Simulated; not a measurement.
# K4P4Na2In2, PBE: a self-consistent calculation at fixed positions

Program: an electronic-structure code (development build), plane waves with its own PAW datasets. The cell is a slab in vacuum. It was generated, and needn't be a real material.

## Input

Lengths are in Å, energies in eV and positions fractional. Keys for the starting density, mixing and convergence are left out.

```yaml
crystal:
  lattice:
    - [9.322589, 0.0, 0.0]
    - [2.584593, 6.109378, 0.0]
    - [0.0, 0.0, 22.12184082]
  atoms:
    - { symbol: K, position: [0.857337, 0.063012, 0.56657842] }
    - { symbol: K, position: [0.602221, 0.671245, 0.61219545] }
    - { symbol: K, position: [0.443287, 0.24698, 0.46001534] }
    - { symbol: K, position: [0.714153, 0.647471, 0.43068314] }
    - { symbol: P, position: [0.450515, 0.229592, 0.61576435] }
    - { symbol: P, position: [0.010687, 0.474144, 0.54373857] }
    - { symbol: P, position: [0.839503, 0.096809, 0.38423566] }
    - { symbol: P, position: [0.335042, 0.821527, 0.49749478] }
    - { symbol: Na, position: [0.092761, 0.187061, 0.4352687] }
    - { symbol: Na, position: [0.098779, 0.673115, 0.43615159] }
    - { symbol: In, position: [0.234357, 0.615138, 0.58958099] }
    - { symbol: In, position: [0.243656, 0.082818, 0.57102297] }
kpoints:
  mp_grid: { grid: [2, 3, 1], shift: [0.0, 0.0, 0.0] }
magnetization:
  spin_polarized: false
scf:
  occupations: { method: fermi_dirac, width: 0.0862 }
  lower_state_search: "off"
hamiltonian:
  pseudopotentials: { kind: paw }
  xc: pbe
efield:
  axis: 3
  dipole_correction: true
basis:
  ecutwfc: 420
```

## Result

- Free energy: -23342.4682 eV per cell, -1945.2057 eV per atom (its zero depends on the PAW datasets)
- Energy extrapolated to zero smearing: -23342.3502 eV per cell
- Valence electrons: 100
- k-points at the start of the run: 4
- Spin: not polarised

Electrons near each atom are the smooth valence density's integral over a sphere (radii in Å: K 1.40, P 1.39, Na 1.40, In 1.40). The spheres may overlap, only waves up to 11 Å⁻¹ are summed, and the values aren't ionic charges.

| Atom | Electrons |
|---|---|
| K 1 | 7.81 |
| K 2 | 7.81 |
| K 3 | 7.82 |
| K 4 | 7.81 |
| P 5 | 4.24 |
| P 6 | 4.24 |
| P 7 | 4.02 |
| P 8 | 4.50 |
| Na 9 | 8.30 |
| Na 10 | 8.24 |
| In 11 | 11.39 |
| In 12 | 11.59 |

Long-wave Fourier components of the smooth valence density, as its integral over the cell times exp(-iG·r), in electrons:

| h k l | d, Å | Re | Im |
|---|---|---|---|
| 0 0 1 | 22.122 | -87.3 | 10.0 |
| 0 0 2 | 11.061 | 54.8 | -14.7 |
| 1 0 0 | 8.586 | 5.23 | -18.9 |
| 1 0 1 | 8.004 | 2.74 | 10.4 |
| 1 0 -1 | 8.004 | -14.1 | 25.3 |
| 0 0 3 | 7.374 | -15.8 | 11.6 |
| 1 0 2 | 6.782 | -6.90 | -4.52 |
| 1 0 -2 | 6.782 | 19.3 | -25.1 |
| 1 1 0 | 6.262 | -0.73 | -1.71 |
| 0 1 0 | 6.109 | 1.52 | 0.23 |
| 1 1 1 | 6.025 | 1.95 | 2.80 |
| 1 1 -1 | 6.025 | 0.77 | 0.76 |
| 0 1 1 | 5.889 | -4.25 | -0.59 |
| 0 1 -1 | 5.889 | 1.01 | 1.00 |

This state isn't known to be the ground state.
